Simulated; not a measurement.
# Cl6KRb2Bi, PBE: a self-consistent calculation at fixed positions

Program: an electronic-structure code (development build), plane waves with its own PAW datasets. The cell is a known structure type with other elements put in, then strained and with its atoms displaced. It was generated, and needn't be a real material.

## Input

Lengths are in Å, energies in eV and positions fractional. Keys for the starting density, mixing and convergence are left out.

```yaml
crystal:
  lattice:
    - [0.000746, 5.377372, 5.376627]
    - [5.376785, 0.00117, 5.376203]
    - [5.377233, 5.377396, 0.000722]
  atoms:
    - { symbol: Cl, position: [0.776418, 0.234106, 0.229792] }
    - { symbol: Cl, position: [0.235531, 0.762165, 0.237291] }
    - { symbol: Cl, position: [0.227581, 0.770311, 0.764541] }
    - { symbol: Cl, position: [0.766722, 0.236322, 0.761828] }
    - { symbol: Cl, position: [0.234956, 0.230728, 0.7672] }
    - { symbol: Cl, position: [0.762755, 0.765225, 0.230542] }
    - { symbol: K, position: [0.502014, 0.502425, 0.50328] }
    - { symbol: Rb, position: [0.25773, 0.243221, 0.252912] }
    - { symbol: Rb, position: [0.754239, 0.75841, 0.7462] }
    - { symbol: Bi, position: [0.001744, 0.999669, 0.996824] }
kpoints:
  mp_grid: { grid: [3, 3, 3], shift: [0.0, 0.0, 0.0] }
magnetization:
  spin_polarized: false
scf:
  occupations: { method: fermi_dirac }
  lower_state_search: "off"
hamiltonian:
  pseudopotentials: { kind: paw }
  xc: pbe
total_charge: -2
basis:
  ecutwfc: 420
```

## Result

- Free energy: -26945.2399 eV per cell, -2694.5240 eV per atom (its zero depends on the PAW datasets)
- Energy extrapolated to zero smearing: -26945.1685 eV per cell
- Valence electrons: 86
- k-points at the start of the run: 14
- Spin: not polarised

Electrons near each atom are the smooth valence density's integral over a sphere (radii in Å: Cl 1.28, K 1.40, Rb 1.40, Bi 1.40). The spheres may overlap, only waves up to 11 Å⁻¹ are summed, and the values aren't ionic charges.

| Atom | Electrons |
|---|---|
| Cl 1 | 6.32 |
| Cl 2 | 6.31 |
| Cl 3 | 6.33 |
| Cl 4 | 6.32 |
| Cl 5 | 6.32 |
| Cl 6 | 6.32 |
| K 7 | 7.99 |
| Rb 8 | 7.46 |
| Rb 9 | 7.47 |
| Bi 10 | 13.07 |

Long-wave Fourier components of the smooth valence density, as its integral over the cell times exp(-iG·r), in electrons:

| h k l | d, Å | Re | Im |
|---|---|---|---|
| 1 1 1 | 6.209 | 7.63 | 0.53 |
| 0 0 1 | 6.208 | 8.24 | 0.42 |
| 1 0 0 | 6.208 | 8.83 | -0.05 |
| 0 1 0 | 6.207 | 9.24 | 0.15 |
| 1 0 1 | 5.377 | 17.3 | 0.60 |
| 0 1 1 | 5.377 | 17.4 | 0.30 |
| 1 1 0 | 5.376 | 17.4 | -0.29 |
| 1 1 2 | 3.802 | 17.3 | -0.31 |
| 2 1 1 | 3.802 | 17.3 | -1.64 |
| 1 2 1 | 3.802 | 17.4 | -0.84 |
| 1 0 -1 | 3.801 | 17.5 | -0.49 |
| 1 -1 0 | 3.801 | 17.5 | -0.41 |
| 0 1 -1 | 3.801 | 17.3 | -0.58 |
| 2 1 2 | 3.243 | 1.50 | 0.65 |

This state isn't known to be the ground state.
